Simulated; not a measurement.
# SeCs2Cl6, a composed functional: a self-consistent calculation at fixed positions

Program: an electronic-structure code (development build), plane waves with its own PAW datasets. The cell is a known structure type with other elements put in, at an estimated volume. It was generated, and needn't be a real material.

## Input

Lengths are in Å, energies in eV and positions fractional. Keys for the starting density, mixing and convergence are left out.

```yaml
crystal:
  lattice:
    - [0.0, 5.170832, 5.170832]
    - [5.170832, 0.0, 5.170832]
    - [5.170832, 5.170832, 0.0]
  atoms:
    - { symbol: Se, position: [0.0, 0.0, 0.0] }
    - { symbol: Cs, position: [0.25, 0.25, 0.25] }
    - { symbol: Cs, position: [0.75, 0.75, 0.75] }
    - { symbol: Cl, position: [0.755, 0.245, 0.245] }
    - { symbol: Cl, position: [0.245, 0.755, 0.245] }
    - { symbol: Cl, position: [0.245, 0.755, 0.755] }
    - { symbol: Cl, position: [0.755, 0.245, 0.755] }
    - { symbol: Cl, position: [0.245, 0.245, 0.755] }
    - { symbol: Cl, position: [0.755, 0.755, 0.245] }
kpoints:
  mp_grid: { grid: [3, 3, 3], shift: [0.0, 0.0, 0.0] }
magnetization:
  spin_polarized: false
scf:
  occupations: { method: fermi_dirac, width: 0.0338 }
  lower_state_search: "off"
hamiltonian:
  pseudopotentials: { kind: paw }
  xc: { exchange: { pbe: 0.24, rpbe: 0.76 }, correlation: vwn5 }
basis:
  ecutwfc: 420
```

## Result

- Free energy: -23610.8742 eV per cell, -2623.4305 eV per atom (its zero depends on the PAW datasets)
- Energy extrapolated to zero smearing: -23610.8742 eV per cell
- Valence electrons: 76
- k-points at the start of the run: 4
- Spin: not polarised

Electrons near each atom are the smooth valence density's integral over a sphere (radii in Å: Se 1.40, Cs 1.40, Cl 1.28). The spheres may overlap, only waves up to 11 Å⁻¹ are summed, and the values aren't ionic charges.

| Atom | Electrons |
|---|---|
| Se 1 | 14.53 |
| Cs 2 | 6.71 |
| Cs 3 | 6.71 |
| Cl 4 | 6.17 |
| Cl 5 | 6.17 |
| Cl 6 | 6.17 |
| Cl 7 | 6.17 |
| Cl 8 | 6.17 |
| Cl 9 | 6.17 |

Long-wave Fourier components of the smooth valence density, as its integral over the cell times exp(-iG·r), in electrons:

| h k l | d, Å | Re | Im |
|---|---|---|---|
| 0 0 1 | 5.971 | 15.1 | 0.00 |
| 0 1 0 | 5.971 | 15.1 | 0.00 |
| 1 0 0 | 5.971 | 15.1 | 0.00 |
| 1 1 1 | 5.971 | 15.1 | 0.00 |
| 0 1 1 | 5.171 | 12.7 | 0.00 |
| 1 0 1 | 5.171 | 12.7 | 0.00 |
| 1 1 0 | 5.171 | 12.7 | 0.00 |
| 0 1 -1 | 3.656 | 11.2 | 0.00 |
| 1 0 -1 | 3.656 | 11.2 | 0.00 |
| 1 1 2 | 3.656 | 11.2 | 0.00 |
| 1 2 1 | 3.656 | 11.2 | 0.00 |
| 1 -1 0 | 3.656 | 11.2 | 0.00 |
| 2 1 1 | 3.656 | 11.2 | 0.00 |
| 0 1 2 | 3.118 | 10.6 | 0.00 |

This state isn't known to be the ground state.
